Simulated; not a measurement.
# CrRb2F6, a composed functional: a self-consistent calculation at fixed positions

Program: an electronic-structure code (development build), plane waves with its own PAW datasets. The cell is a slab in vacuum. It was generated, and needn't be a real material.

## Input

Lengths are in Å, energies in eV and positions fractional. Keys for the starting density, mixing and convergence are left out.

```yaml
crystal:
  lattice:
    - [6.058618, 0.0, 0.0]
    - [3.155334, 5.246965, 0.0]
    - [0.0, 0.0, 17.262569]
  atoms:
    - { symbol: Cr, position: [0.180808, 0.149997, 0.145504] }
    - { symbol: Rb, position: [0.478293, 0.475633, 0.210159] }
    - { symbol: Rb, position: [0.832753, 0.825128, 0.071053] }
    - { symbol: F, position: [0.448568, 0.999205, 0.203935] }
    - { symbol: F, position: [0.304889, 0.28856, 0.08935] }
    - { symbol: F, position: [0.898238, 0.293803, 0.086696] }
    - { symbol: F, position: [0.040615, 0.004127, 0.207671] }
    - { symbol: F, position: [0.045475, 0.407193, 0.206572] }
    - { symbol: F, position: [0.307059, 0.886809, 0.080713] }
kpoints:
  mp_grid: { grid: [4, 4, 1], shift: [0.5, 0.0, 0.0] }
magnetization:
  spin_polarized: true
scf:
  occupations: { method: gaussian, width: 0.0246 }
hamiltonian:
  pseudopotentials: { kind: paw }
  xc: { exchange: rpw86, correlation: vwn5 }
basis:
  ecutwfc: 420
```

## Result

- Free energy: -15075.1444 eV per cell, -1675.0160 eV per atom (its zero depends on the PAW datasets)
- Energy extrapolated to zero smearing: -15075.1444 eV per cell
- Valence electrons: 74
- k-points at the start of the run: 8
- Spin: collinear
- Total spin moment of the cell: about 2.0 μB

Electrons near each atom are the smooth valence density's integral over a sphere (radii in Å: Cr 1.40, Rb 1.40, F 0.96). The spheres may overlap, only waves up to 11 Å⁻¹ are summed, and the values aren't ionic charges. The spin moments are the program's own, from other spheres that don't overlap.

| Atom | Electrons | Spin moment, μB |
|---|---|---|
| Cr 1 | 16.55 | 1.43 |
| Rb 2 | 7.44 | 0.00 |
| Rb 3 | 7.42 | 0.00 |
| F 4 | 6.78 | 0.03 |
| F 5 | 6.81 | 0.04 |
| F 6 | 6.75 | 0.02 |
| F 7 | 6.73 | 0.02 |
| F 8 | 6.78 | 0.03 |
| F 9 | 6.75 | 0.02 |

Long-wave Fourier components of the smooth valence density, as the integral over the cell of the density times exp(-iG·r), in electrons:

| h k l | d, Å | Re | Im |
|---|---|---|---|
| 0 0 1 | 17.263 | 42.0 | -54.0 |
| 0 0 2 | 8.631 | -13.1 | -51.5 |
| 0 0 3 | 5.754 | -29.7 | -12.7 |
| 1 1 0 | 5.301 | -9.92 | -17.4 |
| 0 1 0 | 5.247 | 12.7 | -16.7 |
| 1 0 0 | 5.192 | 8.87 | -19.7 |
| 1 1 1 | 5.068 | -21.1 | -3.58 |
| 1 1 -1 | 5.068 | 6.23 | -16.4 |
| 0 1 1 | 5.020 | -5.21 | -17.2 |
| 0 1 -1 | 5.020 | 22.7 | -0.31 |
| 1 0 1 | 4.972 | -9.79 | -16.0 |
| 1 0 -1 | 4.972 | 22.6 | -4.54 |
| 1 1 2 | 4.517 | -15.6 | 13.7 |
| 1 1 -2 | 4.517 | 13.8 | -4.67 |

This state isn't known to be the ground state.
